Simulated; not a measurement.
# F6Rb2Th, r2SCAN: a self-consistent calculation at fixed positions

Program: an electronic-structure code (development build), plane waves with its own PAW datasets. The cell matches entry 2310863 of the Crystallography Open Database, at 1.016 times its volume per atom.

## Input

Lengths are in Å, energies in eV and positions fractional. Keys for the starting density, mixing and convergence are left out.

```yaml
crystal:
  lattice:
    - [3.442942, 5.963347, 0.0]
    - [-3.442942, 5.963347, 0.0]
    - [0.0, 0.0, 3.850064]
  atoms:
    - { symbol: F, position: [0.22, 0.78, 0.5] }
    - { symbol: F, position: [0.78, 0.0, 0.5] }
    - { symbol: F, position: [0.0, 0.22, 0.5] }
    - { symbol: Rb, position: [0.3333, 0.3334, 0.5] }
    - { symbol: Rb, position: [0.6667, 0.6666, 0.5] }
    - { symbol: F, position: [0.64, 0.36, 0.0] }
    - { symbol: F, position: [0.36, 0.0, 0.0] }
    - { symbol: F, position: [0.0, 0.64, 0.0] }
    - { symbol: Th, position: [0.0, 0.0, 0.0] }
kpoints:
  mp_grid: { grid: [3, 3, 5], shift: [0.0, 0.0, 0.5] }
magnetization:
  spin_polarized: false
scf:
  occupations: { method: fermi_dirac }
  lower_state_search: "off"
hamiltonian:
  pseudopotentials: { kind: paw }
  xc: r2scan
basis:
  ecutwfc: 500
```

## Result

- Free energy: -24676.1243 eV per cell, -2741.7916 eV per atom (its zero depends on the PAW datasets)
- Energy extrapolated to zero smearing: -24676.1243 eV per cell
- Valence electrons: 72
- k-points at the start of the run: 12
- Spin: not polarised

Electrons near each atom are the smooth valence density's integral over a sphere (radii in Å: F 0.96, Rb 1.40, Th 1.40). The spheres may overlap, only waves up to 11 Å⁻¹ are summed, and the values aren't ionic charges.

| Atom | Electrons |
|---|---|
| F 1 | 6.75 |
| F 2 | 6.75 |
| F 3 | 6.75 |
| Rb 4 | 7.48 |
| Rb 5 | 7.48 |
| F 6 | 6.71 |
| F 7 | 6.71 |
| F 8 | 6.71 |
| Th 9 | 8.29 |

Long-wave Fourier components of the smooth valence density, as its integral over the cell times exp(-iG·r), in electrons:

| h k l | d, Å | Re | Im |
|---|---|---|---|
| 0 1 0 | 5.963 | 8.57 | 0.00 |
| 1 0 0 | 5.963 | 8.58 | 0.00 |
| 1 1 0 | 5.963 | 8.58 | 0.00 |
| 0 0 1 | 3.850 | -5.29 | 0.00 |
| 1 -1 0 | 3.443 | 2.70 | -5.68 |
| 1 2 0 | 3.443 | 2.70 | -5.68 |
| 2 1 0 | 3.443 | 2.70 | 5.68 |
| 0 1 1 | 3.235 | -0.56 | 0.00 |
| 0 1 -1 | 3.235 | -0.56 | 0.00 |
| 1 0 1 | 3.235 | -0.56 | 0.00 |
| 1 0 -1 | 3.235 | -0.56 | 0.00 |
| 1 1 1 | 3.235 | -0.56 | 0.00 |
| 1 1 -1 | 3.235 | -0.56 | 0.00 |
| 0 2 0 | 2.982 | -1.65 | 0.00 |

This state isn't known to be the ground state.
